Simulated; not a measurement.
# SeF3V, PBE with spin-orbit coupling: a self-consistent calculation at fixed positions

Program: an electronic-structure code (development build), plane waves with its own PAW datasets. The cell is a known structure type with other elements put in, then strained and with its atoms displaced. It was generated, and needn't be a real material.

## Input

Lengths are in Å, energies in eV and positions fractional. Keys for the starting density, mixing and convergence are left out.

```yaml
crystal:
  lattice:
    - [3.879355, -0.003938, -0.004457]
    - [-0.003938, 3.880182, -0.000285]
    - [-0.004457, -0.000285, 3.888953]
  atoms:
    - { symbol: Se, position: [0.97556, 0.046613, 0.02205] }
    - { symbol: F, position: [0.505658, 0.531383, 0.975809] }
    - { symbol: F, position: [0.959323, 0.489938, 0.494577] }
    - { symbol: F, position: [0.481015, 0.958077, 0.507027] }
    - { symbol: V, position: [0.500222, 0.512744, 0.488968], spin: 2, spin_axis: [-0.00115, -7.0e-05, 1.0] }
kpoints:
  mp_grid: { grid: [5, 5, 5], shift: [0.0, 0.5, 0.5] }
magnetization:
  noncollinear: true
  spin_orbit: true
scf:
  occupations: { method: fermi_dirac }
hamiltonian:
  pseudopotentials: { kind: paw_fr }
  xc: pbe
basis:
  ecutwfc: 420
```

## Result

- Free energy: -10805.1537 eV per cell, -2161.0307 eV per atom (its zero depends on the PAW datasets)
- Energy extrapolated to zero smearing: -10805.1070 eV per cell
- Valence electrons: 50
- k-points at the start of the run: 125
- Spin: spinor wavefunctions
- Total spin moment of the cell: about (0.0, 0.0, 0.0) μB

Electrons near each atom are the smooth valence density's integral over a sphere (radii in Å: Se 1.40, F 0.96, V 1.40). The spheres may overlap, only waves up to 11 Å⁻¹ are summed, and the values aren't ionic charges. The spin moments are the program's own, under a smooth weight round each atom that overlaps its neighbours', so an atom can show some of a neighbour's spin and they needn't add up to the total.

| Atom | Electrons | Spin moment (x, y, z), μB |
|---|---|---|
| Se 1 | 14.74 | 0.11, -0.95, -0.43 |
| F 2 | 6.77 | -0.01, 0.07, 0.04 |
| F 3 | 6.79 | -0.01, 0.09, 0.04 |
| F 4 | 6.80 | -0.01, 0.13, 0.06 |
| V 5 | 13.46 | -0.18, 1.53, 0.71 |

Long-wave Fourier components of the smooth valence density, as its integral over the cell times exp(-iG·r), in electrons:

| h k l | d, Å | Re | Im |
|---|---|---|---|
| 0 0 1 | 3.889 | -3.22 | -1.40 |
| 0 1 0 | 3.880 | -3.67 | -0.43 |
| 1 0 0 | 3.879 | -3.40 | 2.95 |
| 1 0 -1 | 2.750 | 12.5 | 3.03 |
| 0 1 -1 | 2.747 | 13.1 | -2.39 |
| 0 1 1 | 2.747 | 11.9 | -4.80 |
| 1 -1 0 | 2.746 | 11.9 | 5.61 |
| 1 0 1 | 2.743 | 13.0 | -1.05 |
| 1 1 0 | 2.741 | 13.1 | -6.83 |
| 1 -1 -1 | 2.245 | 14.0 | 5.04 |
| 1 1 -1 | 2.242 | 14.7 | 2.45 |
| 1 -1 1 | 2.242 | 14.8 | 3.21 |
| 1 1 1 | 2.238 | 14.6 | 0.43 |
| 0 0 2 | 1.944 | 24.2 | -0.22 |

This state isn't known to be the ground state.
